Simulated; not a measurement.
# Rh4S8, PBE: a self-consistent calculation at fixed positions

Program: an electronic-structure code (development build), plane waves with its own PAW datasets. The cell is strained, with displaced atoms. It was generated, and needn't be a real material.

## Input

Lengths are in Å, energies in eV and positions fractional. Keys for the starting density, mixing and convergence are left out.

```yaml
crystal:
  lattice:
    - [5.7282, -0.001971, 0.000473]
    - [-0.001971, 5.719134, 0.001733]
    - [0.000473, 0.001733, 5.721424]
  atoms:
    - { symbol: Rh, position: [0.97, 0.996492, 0.000543] }
    - { symbol: Rh, position: [0.511027, 0.988132, 0.530186] }
    - { symbol: Rh, position: [0.441713, 0.457091, 0.962344] }
    - { symbol: Rh, position: [0.018787, 0.495234, 0.476441] }
    - { symbol: S, position: [0.365732, 0.419301, 0.402064] }
    - { symbol: S, position: [0.091752, 0.579916, 0.917773] }
    - { symbol: S, position: [0.844119, 0.122583, 0.632591] }
    - { symbol: S, position: [0.634426, 0.890965, 0.113462] }
    - { symbol: S, position: [0.598482, 0.618539, 0.612604] }
    - { symbol: S, position: [0.842484, 0.417979, 0.108506] }
    - { symbol: S, position: [0.062304, 0.852893, 0.387814] }
    - { symbol: S, position: [0.39308, 0.103836, 0.876628] }
kpoints:
  mp_grid: { grid: [3, 3, 3], shift: [0.0, 0.0, 0.0] }
magnetization:
  spin_polarized: false
scf:
  occupations: { method: fermi_dirac }
  lower_state_search: "off"
hamiltonian:
  pseudopotentials: { kind: paw }
  xc: pbe
basis:
  ecutwfc: 420
```

## Result

- Free energy: -32829.1330 eV per cell, -2735.7611 eV per atom (its zero depends on the PAW datasets)
- Energy extrapolated to zero smearing: -32829.0173 eV per cell
- Valence electrons: 116
- k-points at the start of the run: 14
- Spin: not polarised

Electrons near each atom are the smooth valence density's integral over a sphere (radii in Å: Rh 1.40, S 1.32). The spheres may overlap, only waves up to 11 Å⁻¹ are summed, and the values aren't ionic charges.

| Atom | Electrons |
|---|---|
| Rh 1 | 16.56 |
| Rh 2 | 16.71 |
| Rh 3 | 16.79 |
| Rh 4 | 16.82 |
| S 5 | 5.72 |
| S 6 | 5.77 |
| S 7 | 5.61 |
| S 8 | 5.56 |
| S 9 | 5.62 |
| S 10 | 5.61 |
| S 11 | 5.54 |
| S 12 | 5.80 |

Long-wave Fourier components of the smooth valence density, as its integral over the cell times exp(-iG·r), in electrons:

| h k l | d, Å | Re | Im |
|---|---|---|---|
| 1 0 0 | 5.728 | 0.41 | 0.04 |
| 0 0 1 | 5.721 | 0.52 | 4.36 |
| 0 1 0 | 5.719 | -1.66 | -1.49 |
| 1 -1 0 | 4.049 | -0.54 | 7.67 |
| 1 0 1 | 4.048 | 2.42 | -9.35 |
| 1 0 -1 | 4.048 | 0.68 | 7.97 |
| 0 1 1 | 4.046 | 3.94 | -1.70 |
| 1 1 0 | 4.046 | -3.72 | 14.4 |
| 0 1 -1 | 4.044 | -1.74 | -6.93 |
| 1 -1 -1 | 3.305 | 36.1 | -3.20 |
| 1 -1 1 | 3.304 | 34.0 | -0.43 |
| 1 1 1 | 3.304 | 32.1 | 8.13 |
| 1 1 -1 | 3.303 | 32.5 | 5.24 |
| 2 0 0 | 2.864 | 38.8 | 7.40 |

This state isn't known to be the ground state.
